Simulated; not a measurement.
# CoN6C6H3, a composed functional: a self-consistent calculation at fixed positions

Program: an electronic-structure code (development build), plane waves with its own PAW datasets. The cell matches entry 4124086 of the Crystallography Open Database, at 0.963 times its volume per atom.

## Input

Lengths are in Å, energies in eV and positions fractional. Keys for the starting density, mixing and convergence are left out.

```yaml
crystal:
  lattice:
    - [6.33300963, 0.0, 0.0]
    - [-3.16650481, 5.48454825, 0.0]
    - [0.0, 0.0, 5.64843974]
  atoms:
    - { symbol: Co, position: [0.0, 0.0, 0.0] }
    - { symbol: "N", position: [0.37647, 0.0, 0.32137] }
    - { symbol: "N", position: [0.0, 0.37647, 0.32137] }
    - { symbol: "N", position: [0.62353, 0.62353, 0.32137] }
    - { symbol: "N", position: [0.0, 0.62353, 0.67863] }
    - { symbol: "N", position: [0.62353, 0.0, 0.67863] }
    - { symbol: "N", position: [0.37647, 0.37647, 0.67863] }
    - { symbol: C, position: [0.23758, 0.0, 0.19419] }
    - { symbol: C, position: [0.0, 0.23758, 0.19419] }
    - { symbol: C, position: [0.76242, 0.76242, 0.19419] }
    - { symbol: C, position: [0.0, 0.76242, 0.80581] }
    - { symbol: C, position: [0.76242, 0.0, 0.80581] }
    - { symbol: C, position: [0.23758, 0.23758, 0.80581] }
    - { symbol: H, position: [0.5, 0.0, 0.5] }
    - { symbol: H, position: [0.0, 0.5, 0.5] }
    - { symbol: H, position: [0.5, 0.5, 0.5] }
kpoints:
  mp_grid: { grid: [4, 4, 3], shift: [0.0, 0.0, 0.5] }
magnetization:
  spin_polarized: false
scf:
  occupations: { method: fermi_dirac, width: 0.0609 }
  lower_state_search: "off"
hamiltonian:
  pseudopotentials: { kind: paw }
  xc:
    exchange: { pbe: { weight: 1.0, kappa: 0.743, mu: 0.2641 } }
    correlation: pbe
basis:
  ecutwfc: 420
```

## Result

- Free energy: -9019.6154 eV per cell, -563.7260 eV per atom (its zero depends on the PAW datasets)
- Energy extrapolated to zero smearing: -9019.6154 eV per cell
- Valence electrons: 74
- k-points at the start of the run: 9
- Spin: not polarised

Electrons near each atom are the smooth valence density's integral over a sphere (radii in Å: Co 1.39, N 1.02, C 1.06, H 0.66). The spheres may overlap, only waves up to 11 Å⁻¹ are summed, and the values aren't ionic charges.

| Atom | Electrons |
|---|---|
| Co 1 | 18.62 |
| N 2 | 5.47 |
| N 3 | 5.47 |
| N 4 | 5.47 |
| N 5 | 5.47 |
| N 6 | 5.47 |
| N 7 | 5.47 |
| C 8 | 4.76 |
| C 9 | 4.76 |
| C 10 | 4.76 |
| C 11 | 4.76 |
| C 12 | 4.76 |
| C 13 | 4.76 |
| H 14 | 0.71 |
| H 15 | 0.71 |
| H 16 | 0.71 |

Long-wave Fourier components of the smooth valence density, as its integral over the cell times exp(-iG·r), in electrons:

| h k l | d, Å | Re | Im |
|---|---|---|---|
| 0 0 1 | 5.648 | 8.33 | 0.00 |
| 0 1 0 | 5.484 | 18.4 | 0.00 |
| 1 0 0 | 5.484 | 18.4 | 0.00 |
| 1 -1 0 | 5.484 | 18.4 | 0.00 |
| 0 1 1 | 3.935 | 18.4 | 0.00 |
| 0 1 -1 | 3.935 | 18.4 | 0.00 |
| 1 0 1 | 3.935 | 18.4 | 0.00 |
| 1 0 -1 | 3.935 | 18.4 | 0.00 |
| 1 -1 1 | 3.935 | 18.4 | 0.00 |
| 1 -1 -1 | 3.935 | 18.4 | 0.00 |
| 1 -2 0 | 3.167 | -1.42 | 0.00 |
| 1 1 0 | 3.167 | -1.42 | 0.00 |
| 2 -1 0 | 3.167 | -1.42 | 0.00 |
| 0 0 2 | 2.824 | -8.03 | 0.00 |

This state isn't known to be the ground state.
